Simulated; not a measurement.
# HgTb, r2SCAN: a self-consistent calculation at fixed positions

Program: an electronic-structure code (development build), plane waves with its own PAW datasets. The cell matches entry 1523866 of the Crystallography Open Database, at 1.030 times its volume per atom.

## Input

Lengths are in Å, energies in eV and positions fractional. Keys for the starting density, mixing and convergence are left out.

```yaml
crystal:
  lattice:
    - [3.726925, 0.0, 0.0]
    - [0.0, 3.726925, 0.0]
    - [0.0, 0.0, 3.726925]
  atoms:
    - { symbol: Hg, position: [0.0, 0.0, 0.0] }
    - { symbol: Tb, position: [0.5, 0.5, 0.5] }
kpoints:
  mp_grid: { grid: [5, 5, 5], shift: [0.5, 0.5, 0.5] }
magnetization:
  spin_polarized: false
scf:
  occupations: { method: fermi_dirac }
  lower_state_search: standard
hamiltonian:
  pseudopotentials: { kind: paw }
  xc: r2scan
basis:
  ecutwfc: 500
```

## Result

- Free energy: -23780.4605 eV per cell, -11890.2303 eV per atom (its zero depends on the PAW datasets)
- Energy extrapolated to zero smearing: -23780.3863 eV per cell
- Valence electrons: 39
- k-points at the start of the run: 63 (the crystal's symmetry wasn't imposed)
- Spin: not polarised

Electrons near each atom are the smooth valence density's integral over a sphere (radii in Å: Hg 1.40, Tb 1.40). The spheres may overlap, only waves up to 11 Å⁻¹ are summed, and the values aren't ionic charges.

| Atom | Electrons |
|---|---|
| Hg 1 | 18.72 |
| Tb 2 | 16.77 |

Long-wave Fourier components of the smooth valence density, as its integral over the cell times exp(-iG·r), in electrons:

| h k l | d, Å | Re | Im |
|---|---|---|---|
| 0 0 1 | 3.727 | 1.27 | 0.00 |
| 0 1 0 | 3.727 | 1.27 | 0.00 |
| 1 0 0 | 3.727 | 1.27 | 0.00 |
| 0 1 1 | 2.635 | 21.5 | 0.00 |
| 0 1 -1 | 2.635 | 21.5 | 0.00 |
| 1 0 1 | 2.635 | 21.5 | 0.00 |
| 1 0 -1 | 2.635 | 21.5 | 0.00 |
| 1 1 0 | 2.635 | 21.5 | 0.00 |
| 1 -1 0 | 2.635 | 21.5 | 0.00 |
| 0 0 2 | 1.863 | 13.8 | 0.00 |
| 0 2 0 | 1.863 | 13.8 | 0.00 |
| 2 0 0 | 1.863 | 13.8 | 0.00 |
| 0 1 2 | 1.667 | -0.28 | 0.00 |
| 0 1 -2 | 1.667 | -0.28 | 0.00 |

This state isn't known to be the ground state.
